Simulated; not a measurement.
# Ca2Sb2N2, HSE06: a self-consistent calculation at fixed positions

Program: an electronic-structure code (development build), plane waves with its own PAW datasets. The cell is a known structure type with other elements put in, then strained and with its atoms displaced. It was generated, and needn't be a real material.

## Input

Lengths are in Å, energies in eV and positions fractional. Keys for the starting density, mixing and convergence are left out.

```yaml
crystal:
  lattice:
    - [3.9173, 0.056624, 0.059606]
    - [0.056624, 3.879941, -0.045767]
    - [0.116679, -0.089589, 7.540241]
  atoms:
    - { symbol: Ca, position: [0.004579, 0.999464, 0.253678] }
    - { symbol: Ca, position: [0.991923, 0.986327, 0.757762] }
    - { symbol: Sb, position: [0.512761, 0.495881, 0.992963] }
    - { symbol: Sb, position: [0.517052, 0.486735, 0.500175] }
    - { symbol: "N", position: [0.000503, 0.503951, 0.002184] }
    - { symbol: "N", position: [0.515061, 0.010775, 0.507657] }
kpoints:
  mp_grid: { grid: [3, 3, 2], shift: [0, 0, 0] }
magnetization:
  spin_polarized: false
scf:
  occupations: { method: fermi_dirac }
hamiltonian:
  pseudopotentials: { kind: paw }
  xc: hse06
basis:
  ecutwfc: 420
```

## Result

The hybrid ran on the mesh above. Its free energy and density were then corrected to a 5×5×3 mesh, by adding the change that a PBE run showed between the two meshes.

- Free energy: -17379.5600 eV per cell, -2896.5933 eV per atom (its zero depends on the PAW datasets)
- Valence electrons: 60
- k-points at the start of the run: 10
- Spin: not polarised

Electrons near each atom are the smooth valence density's integral over a sphere (radii in Å: Ca 1.40, Sb 1.40, N 1.02). The spheres may overlap, only waves up to 11 Å⁻¹ are summed, and the values aren't ionic charges.

| Atom | Electrons |
|---|---|
| Ca 1 | 8.41 |
| Ca 2 | 8.44 |
| Sb 3 | 13.53 |
| Sb 4 | 13.60 |
| N 5 | 5.03 |
| N 6 | 5.06 |

Long-wave Fourier components of the smooth valence density, as its integral over the cell times exp(-iG·r), in electrons:

| h k l | d, Å | Re | Im |
|---|---|---|---|
| 0 0 1 | 7.536 | 0.23 | 0.77 |
| 1 0 0 | 3.915 | -7.75 | 2.53 |
| 0 1 0 | 3.878 | -7.81 | -0.71 |
| 0 0 2 | 3.768 | 15.6 | 1.39 |
| 1 0 1 | 3.519 | 7.23 | -1.36 |
| 0 1 -1 | 3.483 | -6.97 | 1.13 |
| 1 0 -1 | 3.430 | 8.21 | 0.09 |
| 0 1 1 | 3.414 | -7.86 | 0.73 |
| 1 1 0 | 2.797 | 20.5 | 0.58 |
| 1 0 2 | 2.758 | -26.6 | 1.93 |
| 0 1 -2 | 2.736 | -26.4 | -1.28 |
| 1 -1 0 | 2.715 | 19.8 | -2.73 |
| 1 0 -2 | 2.673 | -25.7 | 1.43 |
| 0 1 2 | 2.670 | -25.8 | -1.65 |

This state isn't known to be the ground state.
